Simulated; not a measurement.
# F11K2Y2Cs4, RPBE: a self-consistent calculation at fixed positions

Program: an electronic-structure code (development build), plane waves with its own PAW datasets. The cell is a crystal's, with a point defect. It was generated, and needn't be a real material.

## Input

Lengths are in Å, energies in eV and positions fractional. Keys for the starting density, mixing and convergence are left out.

```yaml
crystal:
  lattice:
    - [-4.524705, 9.08898, 4.639214]
    - [4.559249, 0.00209, 4.669578]
    - [4.639519, 4.640987, -0.07818]
  atoms:
    - { symbol: F, position: [0.382246, 0.630357, 0.225786] }
    - { symbol: F, position: [0.880761, 0.1217, 0.239726] }
    - { symbol: F, position: [0.123901, 0.842327, 0.244802] }
    - { symbol: F, position: [0.604173, 0.372851, 0.245917] }
    - { symbol: F, position: [0.604954, 0.368772, 0.774914] }
    - { symbol: F, position: [0.387459, 0.643969, 0.768754] }
    - { symbol: F, position: [0.894628, 0.12545, 0.758248] }
    - { symbol: F, position: [0.118281, 0.320463, 0.760011] }
    - { symbol: F, position: [0.608694, 0.822648, 0.785392] }
    - { symbol: F, position: [0.374107, 0.174201, 0.224089] }
    - { symbol: F, position: [0.896644, 0.636961, 0.214537] }
    - { symbol: K, position: [0.269285, 0.762712, 0.505048] }
    - { symbol: K, position: [0.753823, 0.266926, 0.478188] }
    - { symbol: "Y", position: [0.005866, 0.988732, 0.966021] }
    - { symbol: "Y", position: [0.491004, 0.532296, 0.968276] }
    - { symbol: Cs, position: [0.11384, 0.354858, 0.252785] }
    - { symbol: Cs, position: [0.636296, 0.873791, 0.229529] }
    - { symbol: Cs, position: [0.370767, 0.145636, 0.765137] }
    - { symbol: Cs, position: [0.886473, 0.650182, 0.716562] }
kpoints:
  mp_grid: { grid: [2, 3, 4], shift: [0.5, 0.5, 0.0] }
magnetization:
  spin_polarized: false
scf:
  occupations: { method: fermi_dirac, width: 0.0967 }
  lower_state_search: "off"
hamiltonian:
  pseudopotentials: { kind: paw }
  xc: rpbe
basis:
  ecutwfc: 420
```

## Result

- Free energy: -42457.8800 eV per cell, -2234.6253 eV per atom (its zero depends on the PAW datasets)
- Energy extrapolated to zero smearing: -42457.8426 eV per cell
- Valence electrons: 153
- k-points at the start of the run: 12
- Spin: not polarised

Electrons near each atom are the smooth valence density's integral over a sphere (radii in Å: F 0.96, K 1.40, Y 1.40, Cs 1.40). The spheres may overlap, only waves up to 11 Å⁻¹ are summed, and the values aren't ionic charges.

| Atom | Electrons |
|---|---|
| F 1 | 6.74 |
| F 2 | 6.70 |
| F 3 | 6.70 |
| F 4 | 6.71 |
| F 5 | 6.73 |
| F 6 | 6.84 |
| F 7 | 6.77 |
| F 8 | 6.74 |
| F 9 | 6.79 |
| F 10 | 6.73 |
| F 11 | 6.73 |
| K 12 | 7.96 |
| K 13 | 7.97 |
| Y 14 | 9.12 |
| Y 15 | 9.66 |
| Cs 16 | 6.72 |
| Cs 17 | 6.71 |
| Cs 18 | 6.72 |
| Cs 19 | 6.71 |

Long-wave Fourier components of the smooth valence density, as its integral over the cell times exp(-iG·r), in electrons:

| h k l | d, Å | Re | Im |
|---|---|---|---|
| 1 0 0 | 10.585 | -4.98 | 1.63 |
| 0 1 0 | 5.643 | -5.24 | -2.41 |
| 1 0 1 | 5.617 | -5.56 | -6.01 |
| 0 1 1 | 5.550 | 2.95 | 0.61 |
| 0 0 1 | 5.441 | 10.1 | -4.32 |
| 1 1 1 | 5.321 | 10.1 | -2.33 |
| 1 -1 0 | 5.316 | 10.0 | 7.29 |
| 2 0 0 | 5.293 | 13.4 | 8.85 |
| 1 1 0 | 4.700 | 27.6 | -3.13 |
| 2 0 1 | 4.591 | 26.5 | 4.73 |
| 1 -1 -1 | 4.590 | 38.5 | -4.11 |
| 1 0 -1 | 4.314 | -0.64 | 4.52 |
| 2 1 1 | 4.225 | -3.09 | -3.97 |
| 2 -1 0 | 4.180 | 1.43 | 1.70 |

This state isn't known to be the ground state.
